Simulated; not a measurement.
# Pb2Ti2O6, r2SCAN +U: a self-consistent calculation at fixed positions

Program: an electronic-structure code (development build), plane waves with its own PAW datasets. The cell matches entry 2107521 of the Crystallography Open Database, at 0.998 times its volume per atom.

## Input

Lengths are in Å, energies in eV and positions fractional. Keys for the starting density, mixing and convergence are left out.

```yaml
crystal:
  lattice:
    - [3.89706122, 0.0, 0.0]
    - [0.0, 7.79412244, 0.0]
    - [0.0, 0.0, 4.14762371]
  atoms:
    - { symbol: Pb, position: [0.0, 0.0, 0.0] }
    - { symbol: Pb, position: [0.0, 0.5, 0.0] }
    - { symbol: Ti, position: [0.5, 0.25, 0.5382] }
    - { symbol: Ti, position: [0.5, 0.75, 0.5382] }
    - { symbol: O, position: [0.5, 0.25, 0.113] }
    - { symbol: O, position: [0.5, 0.75, 0.113] }
    - { symbol: O, position: [0.5, 0.0, 0.615] }
    - { symbol: O, position: [0.5, 0.5, 0.615] }
    - { symbol: O, position: [0.0, 0.25, 0.615] }
    - { symbol: O, position: [0.0, 0.75, 0.615] }
kpoints:
  mp_grid: { grid: [5, 3, 4], shift: [0.0, 0.5, 0.0] }
magnetization:
  spin_polarized: true
scf:
  occupations: { method: fermi_dirac }
hamiltonian:
  pseudopotentials: { kind: paw }
  xc: r2scan
  hubbard: { projectors: atomic, sites: [{ species: Ti, l: d, u_eff: 6.96 }] }
basis:
  ecutwfc: 500
```

## Result

- Free energy: -32256.2679 eV per cell, -3225.6268 eV per atom (its zero depends on the PAW datasets)
- Energy extrapolated to zero smearing: -32256.2679 eV per cell
- Valence electrons: 88
- k-points at the start of the run: 18
- Spin: collinear, with every site's spin moment under 0.01 μB

Electrons near each atom are the smooth valence density's integral over a sphere (radii in Å: Pb 1.40, Ti 1.40, O 0.95). The spheres may overlap, only waves up to 11 Å⁻¹ are summed, and the values aren't ionic charges.

| Atom | Electrons |
|---|---|
| Pb 1 | 11.84 |
| Pb 2 | 11.84 |
| Ti 3 | 11.92 |
| Ti 4 | 11.92 |
| O 5 | 5.76 |
| O 6 | 5.76 |
| O 7 | 5.78 |
| O 8 | 5.78 |
| O 9 | 5.78 |
| O 10 | 5.78 |

Long-wave Fourier components of the smooth valence density, as its integral over the cell times exp(-iG·r), in electrons:

| h k l | d, Å | Re | Im |
|---|---|---|---|
| 0 0 1 | 4.148 | -5.40 | 11.0 |
| 0 2 0 | 3.897 | -8.51 | 0.00 |
| 1 0 0 | 3.897 | -8.51 | 0.00 |
| 0 2 1 | 2.840 | 20.6 | 2.47 |
| 0 2 -1 | 2.840 | 20.6 | -2.47 |
| 1 0 1 | 2.840 | 20.6 | 2.47 |
| 1 0 -1 | 2.840 | 20.6 | -2.47 |
| 1 2 0 | 2.756 | 18.2 | 0.00 |
| 1 -2 0 | 2.756 | 18.2 | 0.00 |
| 1 2 1 | 2.295 | 16.3 | -11.8 |
| 1 2 -1 | 2.295 | 16.3 | 11.8 |
| 1 -2 1 | 2.295 | 16.3 | -11.8 |
| 1 -2 -1 | 2.295 | 16.3 | 11.8 |
| 0 0 2 | 2.074 | 20.5 | -23.9 |

This state isn't known to be the ground state.
